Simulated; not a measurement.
# CoO3Sr, PBE +U: a self-consistent calculation at fixed positions

Program: an electronic-structure code (development build), plane waves with its own PAW datasets. The cell is a known structure type with other elements put in, at an estimated volume. It was generated, and needn't be a real material.

## Input

Lengths are in Å, energies in eV and positions fractional. Keys for the starting density, mixing and convergence are left out.

```yaml
crystal:
  lattice:
    - [3.87715476, 0.0, 0.0]
    - [0.0, 3.87715476, 0.0]
    - [0.0, 0.0, 3.87715476]
  atoms:
    - { symbol: Co, position: [0.0, 0.0, 0.0], spin: 5.0 }
    - { symbol: O, position: [0.5, 0.0, 0.0] }
    - { symbol: O, position: [0.0, 0.5, 0.0] }
    - { symbol: O, position: [0.0, 0.0, 0.5] }
    - { symbol: Sr, position: [0.5, 0.5, 0.5] }
kpoints:
  mp_grid: { grid: [5, 5, 5], shift: [0.0, 0.0, 0.0] }
magnetization:
  spin_polarized: true
scf:
  occupations: { method: fermi_dirac, width: 0.0346 }
hamiltonian:
  pseudopotentials: { kind: paw }
  xc: pbe
  hubbard:
    projectors: all-electron-ortho-atomic
    sites: [{ species: Co, l: d, u_eff: 5.99 }]
basis:
  ecutwfc: 420
```

## Result

- Free energy: -10370.3160 eV per cell, -2074.0632 eV per atom (its zero depends on the PAW datasets)
- Energy extrapolated to zero smearing: -10370.3130 eV per cell
- Valence electrons: 45
- k-points at the start of the run: 63 (the crystal's symmetry wasn't imposed)
- Spin: collinear
- Total spin moment of the cell: about 1.0 μB

Electrons near each atom are the smooth valence density's integral over a sphere (radii in Å: Co 1.39, O 0.95, Sr 1.40). The spheres may overlap, only waves up to 11 Å⁻¹ are summed, and the values aren't ionic charges. The spin moments are the program's own, from other spheres that don't overlap.

| Atom | Electrons | Spin moment, μB |
|---|---|---|
| Co 1 | 17.47 | 2.02 |
| O 2 | 5.62 | -0.37 |
| O 3 | 5.62 | -0.37 |
| O 4 | 5.61 | -0.37 |
| Sr 5 | 8.05 | 0.01 |

Eigenvalues of the Hubbard occupation matrices (spin up; spin down):

- Co 1 3d: 0.82 0.82 1.00 1.00 1.00; 0.09 0.20 0.20 1.00 1.00

Long-wave Fourier components of the smooth valence density, as its integral over the cell times exp(-iG·r), in electrons:

| h k l | d, Å | Re | Im |
|---|---|---|---|
| 0 0 1 | 3.877 | 12.8 | 0.00 |
| 0 1 0 | 3.877 | 12.8 | 0.00 |
| 1 0 0 | 3.877 | 12.8 | 0.00 |
| 0 1 1 | 2.742 | 11.7 | 0.00 |
| 0 1 -1 | 2.742 | 11.7 | 0.00 |
| 1 0 1 | 2.742 | 11.7 | 0.00 |
| 1 0 -1 | 2.742 | 11.7 | 0.00 |
| 1 1 0 | 2.742 | 11.7 | 0.00 |
| 1 -1 0 | 2.742 | 11.7 | 0.00 |
| 1 1 1 | 2.239 | -2.95 | 0.00 |
| 1 1 -1 | 2.239 | -2.95 | 0.00 |
| 1 -1 1 | 2.239 | -2.89 | 0.00 |
| 1 -1 -1 | 2.239 | -2.95 | 0.00 |
| 0 0 2 | 1.939 | 19.9 | 0.00 |

This state isn't known to be the ground state.
